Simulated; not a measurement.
# O, r2SCAN: a self-consistent calculation at fixed positions

Program: an electronic-structure code (development build), plane waves with its own PAW datasets. The system is an isolated atom, molecule or cluster in a periodic box.

## Input

Lengths are in Å, energies in eV and positions fractional. Keys for the starting density, mixing and convergence are left out.

```yaml
crystal:
  lattice:
    - [8.530326, 0.0, 0.0]
    - [0.0, 11.672754, 0.0]
    - [0.0, 0.0, 8.330776]
  atoms:
    - { symbol: O, position: [0.053224, 0.545791, 0.916678] }
kpoints:
  mp_grid: { grid: [1, 1, 1], shift: [0.0, 0.0, 0.0] }
magnetization:
  spin_polarized: false
scf:
  occupations: { method: fermi_dirac }
  lower_state_search: "off"
hamiltonian:
  pseudopotentials: { kind: paw }
  xc: r2scan
basis:
  ecutwfc: 500
```

## Result

- Free energy: -560.6441 eV per cell, -560.6441 eV per atom (its zero depends on the PAW datasets)
- Energy extrapolated to zero smearing: -560.4532 eV per cell
- Valence electrons: 6
- k-points at the start of the run: 1
- Spin: not polarised

Electrons near each atom are the smooth valence density's integral over a sphere (radii in Å: O 0.95). The spheres may overlap, only waves up to 11 Å⁻¹ are summed, and the values aren't ionic charges.

| Atom | Electrons |
|---|---|
| O 1 | 5.02 |

Long-wave Fourier components of the smooth valence density, as its integral over the cell times exp(-iG·r), in electrons:

| h k l | d, Å | Re | Im |
|---|---|---|---|
| 0 1 0 | 11.673 | -5.61 | 1.66 |
| 1 0 0 | 8.530 | 5.40 | -1.88 |
| 0 0 1 | 8.331 | 4.94 | 2.85 |
| 1 1 0 | 6.887 | -4.53 | 3.25 |
| 1 -1 0 | 6.887 | -5.57 | 0.26 |
| 0 1 1 | 6.781 | -5.41 | -1.30 |
| 0 1 -1 | 6.781 | -3.83 | 4.03 |
| 1 0 1 | 5.960 | 5.35 | 1.02 |
| 1 0 -1 | 5.960 | 3.56 | -4.12 |
| 0 2 0 | 5.836 | 4.55 | -2.95 |
| 1 1 1 | 5.308 | -5.29 | 0.52 |
| 1 1 -1 | 5.308 | -2.19 | 4.84 |
| 1 -1 1 | 5.308 | -4.72 | -2.44 |
| 1 -1 -1 | 5.308 | -4.47 | 2.87 |

This state isn't known to be the ground state.
